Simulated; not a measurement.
# Br2Nb6Rb2, a composed functional: a self-consistent calculation at fixed positions

Program: an electronic-structure code (development build), plane waves with its own PAW datasets. The cell is a known structure type with other elements put in, at an estimated volume. It was generated, and needn't be a real material.

## Input

Lengths are in Å, energies in eV and positions fractional. Keys for the starting density, mixing and convergence are left out.

```yaml
crystal:
  lattice:
    - [-3.472367, 3.472367, 4.626168]
    - [3.472367, -3.472367, 4.626168]
    - [3.472367, 3.472367, -4.626168]
  atoms:
    - { symbol: Br, position: [0.5, 0.0, 0.5] }
    - { symbol: Br, position: [0.0, 0.5, 0.5] }
    - { symbol: Nb, position: [0.75, 0.25, 0.5] }
    - { symbol: Nb, position: [0.25, 0.75, 0.5] }
    - { symbol: Rb, position: [0.25, 0.25, 0.0] }
    - { symbol: Rb, position: [0.75, 0.75, 0.0] }
    - { symbol: Nb, position: [0.73, 0.23, 0.96] }
    - { symbol: Nb, position: [0.23, 0.27, 0.5] }
    - { symbol: Nb, position: [0.27, 0.77, 0.04] }
    - { symbol: Nb, position: [0.77, 0.73, 0.5] }
kpoints:
  mp_grid: { grid: [3, 3, 4], shift: [0.0, 0.0, 0.5] }
magnetization:
  spin_polarized: false
scf:
  occupations: { method: fermi_dirac, width: 0.0756 }
  lower_state_search: "off"
hamiltonian:
  pseudopotentials: { kind: paw }
  xc:
    exchange: { pbe: { weight: 1.0, kappa: 1.258, mu: 0.237 } }
    correlation: lyp
basis:
  ecutwfc: 420
```

## Result

- Free energy: -39544.8164 eV per cell, -3954.4816 eV per atom (its zero depends on the PAW datasets)
- Energy extrapolated to zero smearing: -39544.6762 eV per cell
- Valence electrons: 110
- k-points at the start of the run: 12
- Spin: not polarised

Electrons near each atom are the smooth valence density's integral over a sphere (radii in Å: Br 1.40, Nb 1.40, Rb 1.40). The spheres may overlap, only waves up to 11 Å⁻¹ are summed, and the values aren't ionic charges.

| Atom | Electrons |
|---|---|
| Br 1 | 7.33 |
| Br 2 | 7.33 |
| Nb 3 | 11.59 |
| Nb 4 | 11.59 |
| Rb 5 | 7.63 |
| Rb 6 | 7.63 |
| Nb 7 | 11.46 |
| Nb 8 | 11.45 |
| Nb 9 | 11.46 |
| Nb 10 | 11.45 |

Long-wave Fourier components of the smooth valence density, as its integral over the cell times exp(-iG·r), in electrons:

| h k l | d, Å | Re | Im |
|---|---|---|---|
| 0 0 1 | 4.911 | -17.4 | 0.00 |
| 1 -1 0 | 4.911 | -17.3 | 0.00 |
| 1 1 -1 | 4.626 | 16.0 | 0.00 |
| 1 -1 1 | 3.472 | 2.09 | 0.00 |
| 1 -1 -1 | 3.472 | 2.09 | 0.00 |
| 0 2 -1 | 3.367 | -1.32 | 0.00 |
| 1 1 0 | 3.367 | -1.29 | 0.00 |
| 1 1 -2 | 3.367 | -1.31 | 0.00 |
| 2 0 -1 | 3.367 | -1.32 | 0.00 |
| 0 1 -2 | 2.944 | -6.81 | 0.00 |
| 1 0 1 | 2.944 | -6.81 | 0.00 |
| 1 -2 1 | 2.944 | 6.80 | 0.00 |
| 0 1 1 | 2.944 | 6.81 | 0.00 |
| 1 0 -2 | 2.944 | 6.81 | 0.00 |

This state isn't known to be the ground state.
